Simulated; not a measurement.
# C2PNH2, PBE: a self-consistent calculation at fixed positions

Program: an electronic-structure code (development build), plane waves with its own PAW datasets. The system is an isolated atom, molecule or cluster in a periodic box.

## Input

Lengths are in Å, energies in eV and positions fractional. Keys for the starting density, mixing and convergence are left out.

```yaml
crystal:
  lattice:
    - [13.673237, 0.0, 0.0]
    - [0.0, 11.580321, 0.0]
    - [0.0, 0.0, 10.840798]
  atoms:
    - { symbol: C, position: [0.516571697, 0.517425863, 0.519541695] }
    - { symbol: P, position: [0.591123206, 0.59825265, 0.59356768] }
    - { symbol: C, position: [0.451120765, 0.447443596, 0.465388118] }
    - { symbol: "N", position: [0.387488481, 0.3888386, 0.40643232] }
    - { symbol: H, position: [0.677760971, 0.619522571, 0.542424902] }
    - { symbol: H, position: [0.322239029, 0.380477429, 0.444694627] }
kpoints:
  mp_grid: { grid: [1, 1, 1], shift: [0.0, 0.0, 0.0] }
magnetization:
  spin_polarized: false
scf:
  occupations: { method: fermi_dirac }
  lower_state_search: "off"
hamiltonian:
  pseudopotentials: { kind: paw }
  xc: pbe
basis:
  ecutwfc: 420
```

## Result

- Free energy: -1669.3724 eV per cell, -278.2287 eV per atom (its zero depends on the PAW datasets)
- Energy extrapolated to zero smearing: -1669.3717 eV per cell
- Valence electrons: 20
- k-points at the start of the run: 1
- Spin: not polarised

Electrons near each atom are the smooth valence density's integral over a sphere (radii in Å: C 1.06, P 1.39, N 1.02, H 0.66). The spheres may overlap, only waves up to 11 Å⁻¹ are summed, and the values aren't ionic charges.

| Atom | Electrons |
|---|---|
| C 1 | 4.36 |
| P 2 | 5.24 |
| C 3 | 4.64 |
| N 4 | 5.36 |
| H 5 | 0.81 |
| H 6 | 0.99 |

Long-wave Fourier components of the smooth valence density, as its integral over the cell times exp(-iG·r), in electrons:

| h k l | d, Å | Re | Im |
|---|---|---|---|
| 1 0 0 | 13.673 | -16.3 | -1.38 |
| 0 1 0 | 11.580 | -16.4 | -1.26 |
| 0 0 1 | 10.841 | -17.1 | -0.61 |
| 1 1 0 | 8.837 | 8.68 | 2.01 |
| 1 -1 0 | 8.837 | 18.4 | 0.13 |
| 1 0 1 | 8.495 | 10.2 | 1.56 |
| 1 0 -1 | 8.495 | 17.8 | 0.92 |
| 0 1 1 | 7.914 | 10.3 | 1.62 |
| 0 1 -1 | 7.914 | 18.0 | 0.75 |
| 1 1 1 | 6.849 | -1.99 | -1.62 |
| 1 1 -1 | 6.849 | -13.5 | -2.17 |
| 1 -1 1 | 6.849 | -15.8 | -0.78 |
| 1 -1 -1 | 6.849 | -15.7 | 0.68 |
| 2 0 0 | 6.837 | 7.95 | 2.20 |

This state isn't known to be the ground state.
